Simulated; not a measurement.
# Sb2P2O8, r2SCAN: a self-consistent calculation at fixed positions

Program: an electronic-structure code (development build), plane waves with its own PAW datasets. The cell is a known structure type with other elements put in, then strained and with its atoms displaced. It was generated, and needn't be a real material. It carries a charge of +1 e.

## Input

Lengths are in Å, energies in eV and positions fractional. Keys for the starting density, mixing and convergence are left out.

```yaml
crystal:
  lattice:
    - [3.764168, 3.65366, -0.037546]
    - [3.734481, -3.623972, -0.078183]
    - [0.114051, -0.040049, -7.040332]
  atoms:
    - { symbol: Sb, position: [0.189229, 0.783708, 0.72901] }
    - { symbol: Sb, position: [0.797764, 0.187731, 0.262383] }
    - { symbol: P, position: [0.35043, 0.341008, 0.006375] }
    - { symbol: P, position: [0.657314, 0.722487, 0.485153] }
    - { symbol: O, position: [0.676245, 0.250432, 0.041696] }
    - { symbol: O, position: [0.34535, 0.707693, 0.540399] }
    - { symbol: O, position: [0.229987, 0.629704, 0.990149] }
    - { symbol: O, position: [0.733849, 0.398906, 0.446164] }
    - { symbol: O, position: [0.205561, 0.159338, 0.816694] }
    - { symbol: O, position: [0.811524, 0.830956, 0.324427] }
    - { symbol: O, position: [0.173205, 0.24033, 0.180067] }
    - { symbol: O, position: [0.812514, 0.741928, 0.678483] }
kpoints:
  mp_grid: { grid: [4, 4, 3], shift: [0.0, 0.0, 0.0] }
magnetization:
  spin_polarized: false
scf:
  occupations: { method: fermi_dirac }
  lower_state_search: "off"
hamiltonian:
  pseudopotentials: { kind: paw }
  xc: r2scan
total_charge: 1
basis:
  ecutwfc: 500
```

## Result

- Free energy: -19059.1830 eV per cell, -1588.2652 eV per atom (its zero depends on the PAW datasets)
- Energy extrapolated to zero smearing: -19059.1335 eV per cell
- Valence electrons: 87
- k-points at the start of the run: 26
- Spin: not polarised

Electrons near each atom are the smooth valence density's integral over a sphere (radii in Å: Sb 1.40, P 1.39, O 0.95). The spheres may overlap, only waves up to 11 Å⁻¹ are summed, and the values aren't ionic charges.

| Atom | Electrons |
|---|---|
| Sb 1 | 14.31 |
| Sb 2 | 14.54 |
| P 3 | 6.91 |
| P 4 | 8.14 |
| O 5 | 5.90 |
| O 6 | 6.12 |
| O 7 | 5.82 |
| O 8 | 5.93 |
| O 9 | 5.63 |
| O 10 | 6.02 |
| O 11 | 5.84 |
| O 12 | 5.85 |

Long-wave Fourier components of the smooth valence density, as the integral over the cell of the density times exp(-iG·r), in electrons:

| h k l | d, Å | Re | Im |
|---|---|---|---|
| 0 0 1 | 7.037 | -2.62 | -1.95 |
| 1 0 0 | 5.243 | 7.29 | 0.72 |
| 0 1 0 | 5.200 | 0.80 | 1.64 |
| 0 1 1 | 4.244 | -25.0 | -17.8 |
| 1 0 1 | 4.233 | 25.7 | -13.2 |
| 1 0 -1 | 4.177 | -24.0 | -13.6 |
| 0 1 -1 | 4.123 | 25.6 | -15.4 |
| 1 1 0 | 3.748 | 17.9 | 3.13 |
| 1 -1 0 | 3.639 | -7.41 | 0.74 |
| 0 0 2 | 3.519 | -10.3 | -1.96 |
| 1 1 1 | 3.352 | 0.44 | 6.83 |
| 1 1 -1 | 3.265 | -2.90 | 9.41 |
| 1 -1 -1 | 3.247 | -14.6 | 1.38 |
| 1 -1 1 | 3.217 | 12.1 | 1.51 |

This state isn't known to be the ground state.
